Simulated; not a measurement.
# Ag6I4Li2, r2SCAN: a self-consistent calculation at fixed positions

Program: an electronic-structure code (development build), plane waves with its own PAW datasets. The cell is a known structure type with other elements put in, then strained and with its atoms displaced. It was generated, and needn't be a real material.

## Input

Lengths are in Å, energies in eV and positions fractional. Keys for the starting density, mixing and convergence are left out.

```yaml
crystal:
  lattice:
    - [0.012584, 0.04735, 6.846987]
    - [7.157519, 0.119853, 0.013202]
    - [3.672228, 5.767624, -3.375542]
  atoms:
    - { symbol: Ag, position: [0.505537, 0.993206, 0.505404] }
    - { symbol: Ag, position: [0.990234, 0.006034, 0.493518] }
    - { symbol: Ag, position: [0.017359, 0.502648, 0.495018] }
    - { symbol: Ag, position: [0.497028, 0.504659, 0.501583] }
    - { symbol: I, position: [0.089467, 0.23112, 0.181449] }
    - { symbol: I, position: [0.903515, 0.769258, 0.810315] }
    - { symbol: I, position: [0.405999, 0.41479, 0.810494] }
    - { symbol: I, position: [0.585292, 0.586187, 0.17738] }
    - { symbol: Ag, position: [0.99085, 0.011146, 0.992513] }
    - { symbol: Ag, position: [0.495456, 0.995261, 0.998011] }
    - { symbol: Li, position: [0.256497, 0.488117, 0.00617] }
    - { symbol: Li, position: [0.745399, 0.498994, 0.991899] }
kpoints:
  mp_grid: { grid: [3, 3, 3], shift: [0.0, 0.0, 0.5] }
magnetization:
  spin_polarized: false
scf:
  occupations: { method: fermi_dirac }
  lower_state_search: "off"
hamiltonian:
  pseudopotentials: { kind: paw }
  xc: r2scan
basis:
  ecutwfc: 500
```

## Result

- Free energy: -76138.1820 eV per cell, -6344.8485 eV per atom (its zero depends on the PAW datasets)
- Energy extrapolated to zero smearing: -76138.0738 eV per cell
- Valence electrons: 188
- k-points at the start of the run: 14
- Spin: not polarised

Electrons near each atom are the smooth valence density's integral over a sphere (radii in Å: Ag 1.40, I 1.40, Li 1.40). The spheres may overlap, only waves up to 11 Å⁻¹ are summed, and the values aren't ionic charges.

| Atom | Electrons |
|---|---|
| Ag 1 | 18.12 |
| Ag 2 | 18.14 |
| Ag 3 | 18.09 |
| Ag 4 | 18.12 |
| I 5 | 15.41 |
| I 6 | 15.41 |
| I 7 | 15.45 |
| I 8 | 15.38 |
| Ag 9 | 18.09 |
| Ag 10 | 18.16 |
| Li 11 | 3.61 |
| Li 12 | 3.62 |

Long-wave Fourier components of the smooth valence density, as its integral over the cell times exp(-iG·r), in electrons:

| h k l | d, Å | Re | Im |
|---|---|---|---|
| 0 1 1 | 6.163 | 7.21 | -1.02 |
| 0 1 0 | 5.978 | 7.33 | 0.05 |
| 1 0 0 | 5.914 | -0.60 | -0.17 |
| 1 0 -1 | 5.841 | 0.36 | 2.55 |
| 0 0 1 | 5.729 | -5.55 | 1.29 |
| 1 1 0 | 4.955 | 0.27 | 1.00 |
| 1 -1 -1 | 4.938 | -0.45 | -3.12 |
| 1 1 1 | 3.812 | -38.7 | -4.99 |
| 1 -1 -2 | 3.765 | -39.1 | 5.90 |
| 1 -1 0 | 3.716 | 39.0 | 7.50 |
| 1 1 -1 | 3.686 | 38.2 | -3.31 |
| 0 2 1 | 3.577 | -51.9 | 0.05 |
| 2 0 -1 | 3.423 | 13.8 | 4.53 |
| 0 1 2 | 3.418 | 26.8 | 1.83 |

This state isn't known to be the ground state.
